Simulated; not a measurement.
# SeBi2O2, PBE: a self-consistent calculation at fixed positions

Program: an electronic-structure code (development build), plane waves with its own PAW datasets. The cell is strained, with displaced atoms. It was generated, and needn't be a real material.

## Input

Lengths are in Å, energies in eV and positions fractional. Keys for the starting density, mixing and convergence are left out.

```yaml
crystal:
  lattice:
    - [-0.11009, 3.945458, -0.157841]
    - [3.970068, -0.11009, 0.022]
    - [1.895462, 2.165398, -6.332451]
  atoms:
    - { symbol: Se, position: [0.986392, 0.951004, 0.999483] }
    - { symbol: Bi, position: [0.356846, 0.362192, 0.297628] }
    - { symbol: Bi, position: [0.708982, 0.679325, 0.678996] }
    - { symbol: O, position: [0.513844, 0.996917, 0.979141] }
    - { symbol: O, position: [0.988117, 0.512414, 0.013292] }
kpoints:
  mp_grid: { grid: [5, 5, 3], shift: [0.0, 0.0, 0.0] }
magnetization:
  spin_polarized: false
scf:
  occupations: { method: fermi_dirac }
  lower_state_search: "off"
hamiltonian:
  pseudopotentials: { kind: paw }
  xc: pbe
basis:
  ecutwfc: 420
```

## Result

- Free energy: -31391.8371 eV per cell, -6278.3674 eV per atom (its zero depends on the PAW datasets)
- Energy extrapolated to zero smearing: -31391.7999 eV per cell
- Valence electrons: 58
- k-points at the start of the run: 38
- Spin: not polarised

Electrons near each atom are the smooth valence density's integral over a sphere (radii in Å: Se 1.40, Bi 1.40, O 0.95). The spheres may overlap, only waves up to 11 Å⁻¹ are summed, and the values aren't ionic charges.

| Atom | Electrons |
|---|---|
| Se 1 | 15.81 |
| Bi 2 | 12.61 |
| Bi 3 | 12.61 |
| O 4 | 5.65 |
| O 5 | 5.75 |

Long-wave Fourier components of the smooth valence density, as the integral over the cell of the density times exp(-iG·r), in electrons:

| h k l | d, Å | Re | Im |
|---|---|---|---|
| 0 0 1 | 6.250 | 16.3 | -0.35 |
| 1 0 1 | 3.838 | -0.69 | 2.54 |
| 0 1 0 | 3.788 | 1.30 | 5.48 |
| 0 1 1 | 3.771 | 0.43 | 5.82 |
| 1 0 0 | 3.668 | 3.74 | 3.52 |
| 0 0 2 | 3.125 | 7.87 | -1.26 |
| 1 0 2 | 2.979 | 25.2 | -1.08 |
| 0 1 -1 | 2.884 | 24.2 | -0.39 |
| 1 -1 0 | 2.872 | 16.5 | -3.59 |
| 0 1 2 | 2.861 | 24.2 | 5.61 |
| 1 0 -1 | 2.753 | 23.6 | -1.52 |
| 1 1 1 | 2.718 | 14.4 | 0.36 |
| 1 -1 1 | 2.675 | -1.94 | -2.52 |
| 1 -1 -1 | 2.549 | -4.15 | -1.22 |

This state isn't known to be the ground state.
